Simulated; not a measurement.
# Pr2Ge4, PBEsol with spin-orbit coupling: a self-consistent calculation at fixed positions

Program: an electronic-structure code (development build), plane waves with its own PAW datasets. The cell is a known structure type with other elements put in, at an estimated volume. It was generated, and needn't be a real material.

## Input

Lengths are in Å, energies in eV and positions fractional. Keys for the starting density, mixing and convergence are left out.

```yaml
crystal:
  lattice:
    - [1.984224, 3.436774, 4.555968]
    - [-1.984224, 3.436774, 0.0]
    - [1.984224, 3.436774, -4.555968]
  atoms:
    - { symbol: Pr, position: [0.0, 0.0, 0.0], spin: 2, spin_axis: [0.32841, 0.56882, -0.75405] }
    - { symbol: Pr, position: [0.5, 0.0, 0.5], spin: -2, spin_axis: [0.32841, 0.56882, -0.75405] }
    - { symbol: Ge, position: [0.41665, 0.3334, 0.91665] }
    - { symbol: Ge, position: [0.91665, 0.3334, 0.41665] }
    - { symbol: Ge, position: [0.0833, 0.6667, 0.5833] }
    - { symbol: Ge, position: [0.5833, 0.6667, 0.0833] }
kpoints:
  mp_grid: { grid: [4, 5, 4], shift: [0.0, 0.0, 0.0] }
magnetization:
  noncollinear: true
  spin_orbit: true
scf:
  occupations: { method: fermi_dirac, width: 0.1209 }
hamiltonian:
  pseudopotentials: { kind: paw_fr }
  xc: pbesol
basis:
  ecutwfc: 420
```

## Result

- Free energy: -30713.0520 eV per cell, -5118.8420 eV per atom (its zero depends on the PAW datasets)
- Energy extrapolated to zero smearing: -30712.7102 eV per cell
- Valence electrons: 82
- k-points at the start of the run: 42
- Spin: spinor wavefunctions
- Total spin moment of the cell: about (0.0, 0.0, 0.0) μB

Electrons near each atom are the smooth valence density's integral over a sphere (radii in Å: Pr 1.40, Ge 1.40). The spheres may overlap, only waves up to 11 Å⁻¹ are summed, and the values aren't ionic charges. The spin moments are the program's own, under a smooth weight round each atom that overlaps its neighbours', so an atom can show some of a neighbour's spin and they needn't add up to the total.

| Atom | Electrons | Spin moment (x, y, z), μB |
|---|---|---|
| Pr 1 | 10.57 | -0.99, 1.55, 0.00 |
| Pr 2 | 10.57 | 0.99, -1.55, 0.00 |
| Ge 3 | 13.41 | 0.00, 0.00, 0.00 |
| Ge 4 | 13.41 | 0.00, 0.00, 0.00 |
| Ge 5 | 13.41 | 0.00, 0.00, 0.00 |
| Ge 6 | 13.41 | 0.00, 0.00, 0.00 |

Long-wave Fourier components of the smooth valence density, as the integral over the cell of the density times exp(-iG·r), in electrons:

| h k l | d, Å | Re | Im |
|---|---|---|---|
| 1 0 -1 | 4.556 | -29.1 | 0.00 |
| 0 1 0 | 3.437 | -7.53 | 0.01 |
| 1 0 1 | 3.437 | -7.53 | -0.01 |
| 1 1 1 | 3.437 | -7.51 | 0.00 |
| 2 0 0 | 2.744 | 28.1 | 0.01 |
| 0 0 2 | 2.744 | 28.1 | 0.01 |
| 1 1 -1 | 2.744 | 28.1 | -0.01 |
| 1 -1 -1 | 2.744 | 28.1 | 0.01 |
| 0 1 2 | 2.744 | 28.1 | 0.00 |
| 2 1 0 | 2.744 | 28.1 | 0.00 |
| 2 0 -2 | 2.278 | 38.9 | 0.00 |
| 1 -1 1 | 1.984 | 33.8 | 0.02 |
| 1 2 1 | 1.984 | 33.8 | -0.01 |
| 2 1 2 | 1.984 | 33.8 | 0.01 |

This state isn't known to be the ground state. An open f shell has many self-consistent states, and a run often ends in a higher one.
